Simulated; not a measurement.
# GaHGeCa, PBE: a self-consistent calculation at fixed positions

Program: an electronic-structure code (development build), plane waves with its own PAW datasets. The cell is strained, with displaced atoms. It was generated, and needn't be a real material.

## Input

Lengths are in Å, energies in eV and positions fractional. Keys for the starting density, mixing and convergence are left out.

```yaml
crystal:
  lattice:
    - [2.128019, 3.591148, -0.072898]
    - [-2.067322, 3.556105, -0.037322]
    - [-0.041135, -0.073579, 4.728143]
  atoms:
    - { symbol: Ga, position: [0.695264, 0.604748, 0.550951] }
    - { symbol: H, position: [0.661413, 0.649742, 0.933206] }
    - { symbol: Ge, position: [0.349116, 0.285015, 0.418814] }
    - { symbol: Ca, position: [0.029263, 0.982861, 0.004783] }
kpoints:
  mp_grid: { grid: [5, 5, 4], shift: [0.5, 0.5, 0.0] }
magnetization:
  spin_polarized: false
scf:
  occupations: { method: fermi_dirac, width: 0.0371 }
  lower_state_search: "off"
hamiltonian:
  pseudopotentials: { kind: paw }
  xc: pbe
basis:
  ecutwfc: 420
```

## Result

- Free energy: -9912.3775 eV per cell, -2478.0944 eV per atom (its zero depends on the PAW datasets)
- Energy extrapolated to zero smearing: -9912.3775 eV per cell
- Valence electrons: 38
- k-points at the start of the run: 51
- Spin: not polarised

Electrons near each atom are the smooth valence density's integral over a sphere (radii in Å: Ga 1.40, H 0.66, Ge 1.40, Ca 1.40). The spheres may overlap, only waves up to 11 Å⁻¹ are summed, and the values aren't ionic charges.

| Atom | Electrons |
|---|---|
| Ga 1 | 12.22 |
| H 2 | 0.66 |
| Ge 3 | 13.09 |
| Ca 4 | 8.43 |

Long-wave Fourier components of the smooth valence density, as its integral over the cell times exp(-iG·r), in electrons:

| h k l | d, Å | Re | Im |
|---|---|---|---|
| 0 0 1 | 4.726 | -12.4 | -2.22 |
| 1 0 0 | 3.643 | -3.77 | 0.12 |
| 0 1 0 | 3.591 | -4.33 | -3.07 |
| 1 1 0 | 3.572 | -4.15 | -2.68 |
| 1 0 -1 | 2.929 | 19.5 | -3.17 |
| 1 1 -1 | 2.893 | 6.90 | -1.12 |
| 0 1 -1 | 2.861 | 19.8 | 5.48 |
| 0 1 1 | 2.858 | 6.96 | 2.43 |
| 1 0 1 | 2.844 | 5.86 | -0.24 |
| 1 1 1 | 2.808 | 19.2 | 2.80 |
| 0 0 2 | 2.363 | 15.5 | 2.50 |
| 1 -1 0 | 2.097 | 17.1 | -7.94 |
| 2 1 0 | 2.086 | 18.7 | 0.12 |
| 1 2 0 | 2.056 | 16.5 | 7.82 |

This state isn't known to be the ground state.
